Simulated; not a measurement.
# Os4Th2, a composed functional: a self-consistent calculation at fixed positions

Program: an electronic-structure code (development build), plane waves with its own PAW datasets. The cell is disordered. It was generated, and needn't be a real material.

## Input

Lengths are in Å, energies in eV and positions fractional. Keys for the starting density, mixing and convergence are left out.

```yaml
crystal:
  lattice:
    - [5.847946, -0.589331, -0.54941]
    - [-0.402682, 5.262942, -0.81023]
    - [0.460664, 0.97847, 4.047965]
  atoms:
    - { symbol: Os, position: [0.03809, 0.075457, 0.736552] }
    - { symbol: Os, position: [0.711006, 0.734012, 0.290937] }
    - { symbol: Os, position: [0.608843, 0.169497, 0.348359] }
    - { symbol: Os, position: [0.928353, 0.506544, 0.775531] }
    - { symbol: Th, position: [0.206663, 0.792198, 0.268271] }
    - { symbol: Th, position: [0.437659, 0.455478, 0.814672] }
kpoints:
  mp_grid: { grid: [3, 4, 4], shift: [0.5, 0.0, 0.0] }
magnetization:
  spin_polarized: false
scf:
  occupations: { method: methfessel_paxton, width: 0.0111 }
  lower_state_search: "off"
hamiltonian:
  pseudopotentials: { kind: paw }
  xc: { exchange: rpw86, correlation: pbe }
basis:
  ecutwfc: 420
```

## Result

- Free energy: -72497.1483 eV per cell, -12082.8581 eV per atom (its zero depends on the PAW datasets)
- Energy extrapolated to zero smearing: -72497.1483 eV per cell
- Valence electrons: 88
- k-points at the start of the run: 26
- Spin: not polarised

Electrons near each atom are the smooth valence density's integral over a sphere (radii in Å: Os 1.40, Th 1.40). The spheres may overlap, only waves up to 11 Å⁻¹ are summed, and the values aren't ionic charges.

| Atom | Electrons |
|---|---|
| Os 1 | 14.83 |
| Os 2 | 14.94 |
| Os 3 | 14.81 |
| Os 4 | 14.94 |
| Th 5 | 8.91 |
| Th 6 | 8.92 |

Long-wave Fourier components of the smooth valence density, as its integral over the cell times exp(-iG·r), in electrons:

| h k l | d, Å | Re | Im |
|---|---|---|---|
| 1 0 0 | 5.828 | 5.94 | 12.8 |
| 0 1 0 | 5.257 | -1.97 | 1.62 |
| 1 -1 0 | 4.255 | 2.75 | -8.33 |
| 0 0 1 | 4.178 | -7.12 | 1.89 |
| 1 1 0 | 3.627 | -0.38 | -1.00 |
| 1 0 1 | 3.408 | 13.9 | 16.9 |
| 0 1 1 | 3.398 | 5.70 | -7.69 |
| 1 0 -1 | 3.383 | -5.98 | -27.8 |
| 0 1 -1 | 3.157 | -17.9 | 10.6 |
| 1 -1 -1 | 3.067 | 4.39 | -4.99 |
| 2 0 0 | 2.914 | 6.97 | -9.51 |
| 1 -1 1 | 2.902 | 0.75 | 6.52 |
| 1 1 1 | 2.820 | 11.0 | 0.91 |
| 2 -1 0 | 2.740 | 2.97 | -0.87 |

This state isn't known to be the ground state.
